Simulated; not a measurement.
# N2NaCu, a composed functional: a self-consistent calculation at fixed positions

Program: an electronic-structure code (development build), plane waves with its own PAW datasets. The cell is a known structure type with other elements put in, at an estimated volume. It was generated, and needn't be a real material.

## Input

Lengths are in Å, energies in eV and positions fractional. Keys for the starting density, mixing and convergence are left out.

```yaml
crystal:
  lattice:
    - [0.0, 2.86837062, 0.0]
    - [2.82323943, -1.43418531, 0.0]
    - [-0.57141712, 1.43418531, -5.33079651]
  atoms:
    - { symbol: "N", position: [0.278, 0.761, 0.205] }
    - { symbol: "N", position: [0.722, 0.239, 0.795] }
    - { symbol: Na, position: [0.5, 0.5, 0.5] }
    - { symbol: Cu, position: [0.0, 0.0, 0.0], spin: 1.0 }
kpoints:
  mp_grid: { grid: [7, 6, 4], shift: [0, 0, 0] }
magnetization:
  spin_polarized: true
scf:
  occupations: { method: fermi_dirac, width: 0.0259 }
hamiltonian:
  pseudopotentials: { kind: paw }
  xc:
    exchange: pbe
    correlation: pbe
    exx: { coeff: 0.118, omega: 0.119 }
basis:
  ecutwfc: 420
```

## Result

- Free energy: -8874.6082 eV per cell, -2218.6521 eV per atom (its zero depends on the PAW datasets)
- Energy extrapolated to zero smearing: -8874.6082 eV per cell
- Valence electrons: 38
- k-points at the start of the run: 86
- Spin: collinear
- Total spin moment of the cell: about 0.0 μB

Electrons near each atom are the smooth valence density's integral over a sphere (radii in Å: N 1.02, Na 1.40, Cu 1.40). The spheres may overlap, only waves up to 11 Å⁻¹ are summed, and the values aren't ionic charges. The spin moments are the program's own, from other spheres that don't overlap.

| Atom | Electrons | Spin moment, μB |
|---|---|---|
| N 1 | 4.62 | -0.59 |
| N 2 | 4.62 | 0.59 |
| Na 3 | 8.66 | 0.00 |
| Cu 4 | 19.23 | 0.00 |

Long-wave Fourier components of the smooth valence density, as its integral over the cell times exp(-iG·r), in electrons:

| h k l | d, Å | Re | Im |
|---|---|---|---|
| 0 0 1 | 5.331 | 11.7 | 0.00 |
| 0 1 0 | 2.807 | 7.90 | 0.00 |
| 0 0 2 | 2.665 | 14.8 | 0.00 |
| 0 1 -1 | 2.601 | 14.2 | 0.00 |
| 1 0 0 | 2.512 | 6.10 | 0.00 |
| 1 -1 1 | 2.512 | 6.10 | 0.00 |
| 1 0 1 | 2.457 | 13.7 | 0.00 |
| 1 -1 0 | 2.457 | 13.7 | 0.00 |
| 0 1 1 | 2.381 | 24.0 | 0.00 |
| 1 0 -1 | 2.123 | 21.3 | 0.00 |
| 1 -1 2 | 2.123 | 21.3 | 0.00 |
| 0 1 -2 | 2.045 | 3.76 | 0.00 |
| 1 0 2 | 2.028 | 4.54 | 0.00 |
| 1 -1 -1 | 2.028 | 4.54 | 0.00 |

This state isn't known to be the ground state.
